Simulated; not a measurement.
# O6B2Tl6, a composed functional: a self-consistent calculation at fixed positions

Program: an electronic-structure code (development build), plane waves with its own PAW datasets. The cell is a slab in vacuum. It was generated, and needn't be a real material.

## Input

Lengths are in Å, energies in eV and positions fractional. Keys for the starting density, mixing and convergence are left out.

```yaml
crystal:
  lattice:
    - [3.588776, 0.0, 0.0]
    - [0.262995, -9.00943, 0.0]
    - [0.0, 0.0, 23.86867447]
  atoms:
    - { symbol: O, position: [0.269173, 0.878394, 0.52127389] }
    - { symbol: O, position: [0.763583, 0.368024, 0.47055316] }
    - { symbol: O, position: [0.268649, 0.995284, 0.61024408] }
    - { symbol: O, position: [0.755994, 0.62749, 0.47661693] }
    - { symbol: O, position: [0.257341, 0.13916, 0.52859383] }
    - { symbol: O, position: [0.750218, 0.509855, 0.38783842] }
    - { symbol: B, position: [0.269858, 0.00402, 0.55496205] }
    - { symbol: B, position: [0.760746, 0.503522, 0.44466412] }
    - { symbol: Tl, position: [0.256732, 0.209166, 0.43239401] }
    - { symbol: Tl, position: [0.771866, 0.830293, 0.64388471] }
    - { symbol: Tl, position: [0.275267, 0.621334, 0.54777122] }
    - { symbol: Tl, position: [0.7628, 0.296386, 0.56614866] }
    - { symbol: Tl, position: [0.25723, 0.673315, 0.35611529] }
    - { symbol: Tl, position: [0.759016, 0.883758, 0.45242996] }
kpoints:
  mp_grid: { grid: [5, 2, 1], shift: [0.5, 0.5, 0.0] }
magnetization:
  spin_polarized: false
scf:
  occupations: { method: fermi_dirac }
  lower_state_search: "off"
hamiltonian:
  pseudopotentials: { kind: paw }
  xc:
    exchange: { pbe: { weight: 1.0, kappa: 0.541, mu: 0.2456 } }
    correlation: pbe
efield:
  axis: 3
  dipole_correction: true
basis:
  ecutwfc: 420
```

## Result

- Free energy: -72543.6756 eV per cell, -5181.6911 eV per atom (its zero depends on the PAW datasets)
- Energy extrapolated to zero smearing: -72543.6754 eV per cell
- Valence electrons: 120
- k-points at the start of the run: 5
- Spin: not polarised

Electrons near each atom are the smooth valence density's integral over a sphere (radii in Å: O 0.95, B 1.15, Tl 1.40). The spheres may overlap, only waves up to 11 Å⁻¹ are summed, and the values aren't ionic charges.

| Atom | Electrons |
|---|---|
| O 1 | 5.82 |
| O 2 | 5.84 |
| O 3 | 5.84 |
| O 4 | 5.85 |
| O 5 | 5.84 |
| O 6 | 5.81 |
| B 7 | 5.59 |
| B 8 | 5.59 |
| Tl 9 | 11.23 |
| Tl 10 | 11.17 |
| Tl 11 | 11.23 |
| Tl 12 | 11.23 |
| Tl 13 | 11.18 |
| Tl 14 | 11.25 |

Long-wave Fourier components of the smooth valence density, as its integral over the cell times exp(-iG·r), in electrons:

| h k l | d, Å | Re | Im |
|---|---|---|---|
| 0 0 1 | 23.869 | -102 | -0.27 |
| 0 0 2 | 11.934 | 60.0 | 0.38 |
| 0 1 0 | 9.009 | 0.06 | 14.0 |
| 0 1 1 | 8.429 | 0.09 | 5.64 |
| 0 1 -1 | 8.429 | -0.17 | -20.0 |
| 0 0 3 | 7.956 | -17.6 | -0.27 |
| 0 1 2 | 7.191 | -0.15 | -22.7 |
| 0 1 -2 | 7.191 | 0.20 | 9.14 |
| 0 0 4 | 5.967 | -5.87 | 0.02 |
| 0 1 3 | 5.964 | 0.09 | 21.8 |
| 0 1 -3 | 5.964 | -0.19 | 7.54 |
| 0 1 4 | 4.975 | 0.03 | -1.78 |
| 0 1 -4 | 4.975 | 0.22 | -15.4 |
| 0 0 5 | 4.774 | 8.47 | 0.18 |

This state isn't known to be the ground state.
